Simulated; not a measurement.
# C8Sc6Rh2, a composed functional: a self-consistent calculation at fixed positions

Program: an electronic-structure code (development build), plane waves with its own PAW datasets. The cell is strained, with displaced atoms. It was generated, and needn't be a real material.

## Input

Lengths are in Å, energies in eV and positions fractional. Keys for the starting density, mixing and convergence are left out.

```yaml
crystal:
  lattice:
    - [5.991104, 0.162363, -0.079048]
    - [2.817902, -6.11042, -0.061919]
    - [1.73537, 0.025304, -5.294564]
  atoms:
    - { symbol: C, position: [0.283612, 0.262749, 0.926346] }
    - { symbol: C, position: [0.452598, 0.259805, 0.076188] }
    - { symbol: C, position: [0.712993, 0.738983, 0.080318] }
    - { symbol: C, position: [0.549624, 0.741608, 0.923255] }
    - { symbol: Sc, position: [0.310639, 0.381111, 0.502708] }
    - { symbol: Sc, position: [0.690287, 0.618807, 0.501494] }
    - { symbol: Sc, position: [0.759825, 0.993858, 0.758444] }
    - { symbol: Sc, position: [0.244595, 0.998372, 0.241763] }
    - { symbol: C, position: [0.047891, 0.745218, 0.416862] }
    - { symbol: C, position: [0.211929, 0.740236, 0.57778] }
    - { symbol: C, position: [0.945085, 0.26317, 0.585303] }
    - { symbol: C, position: [0.789779, 0.257818, 0.425042] }
    - { symbol: Rh, position: [0.266329, 0.999057, 0.73428] }
    - { symbol: Rh, position: [0.731557, 0.990958, 0.266107] }
    - { symbol: Sc, position: [0.192235, 0.618847, 0.002035] }
    - { symbol: Sc, position: [0.813771, 0.375298, 0.001821] }
kpoints:
  mp_grid: { grid: [4, 3, 4], shift: [0.5, 0.5, 0.0] }
magnetization:
  spin_polarized: false
scf:
  occupations: { method: fermi_dirac }
  lower_state_search: "off"
hamiltonian:
  pseudopotentials: { kind: paw }
  xc: { exchange: r2scan, correlation: pbe }
basis:
  ecutwfc: 500
```

## Result

- Free energy: -27695.7247 eV per cell, -1730.9828 eV per atom (its zero depends on the PAW datasets)
- Energy extrapolated to zero smearing: -27695.6568 eV per cell
- Valence electrons: 132
- k-points at the start of the run: 24
- Spin: not polarised

Electrons near each atom are the smooth valence density's integral over a sphere (radii in Å: C 1.06, Sc 1.40, Rh 1.40). The spheres may overlap, only waves up to 11 Å⁻¹ are summed, and the values aren't ionic charges.

| Atom | Electrons |
|---|---|
| C 1 | 4.02 |
| C 2 | 3.99 |
| C 3 | 4.04 |
| C 4 | 4.00 |
| Sc 5 | 9.70 |
| Sc 6 | 9.74 |
| Sc 7 | 9.78 |
| Sc 8 | 9.78 |
| C 9 | 3.99 |
| C 10 | 3.99 |
| C 11 | 4.00 |
| C 12 | 4.00 |
| Rh 13 | 16.45 |
| Rh 14 | 16.47 |
| Sc 15 | 9.72 |
| Sc 16 | 9.70 |

Long-wave Fourier components of the smooth valence density, as its integral over the cell times exp(-iG·r), in electrons:

| h k l | d, Å | Re | Im |
|---|---|---|---|
| 0 1 0 | 6.184 | 20.0 | 1.17 |
| 0 0 1 | 5.271 | -1.80 | 0.00 |
| 1 0 0 | 5.260 | -2.13 | 0.03 |
| 1 1 0 | 5.043 | -2.89 | -0.15 |
| 1 0 1 | 4.441 | 13.9 | -0.01 |
| 1 1 1 | 4.330 | 13.6 | 0.77 |
| 0 1 1 | 4.029 | -0.94 | -0.43 |
| 0 1 -1 | 3.995 | -2.46 | -0.25 |
| 1 -1 0 | 3.424 | -1.30 | 0.49 |
| 1 0 -1 | 3.269 | -12.5 | -0.54 |
| 1 2 0 | 3.248 | -3.47 | -0.43 |
| 1 1 -1 | 3.206 | -12.8 | -0.69 |
| 1 -1 1 | 3.157 | -6.47 | 0.58 |
| 0 2 0 | 3.092 | 17.1 | 2.33 |

This state isn't known to be the ground state.
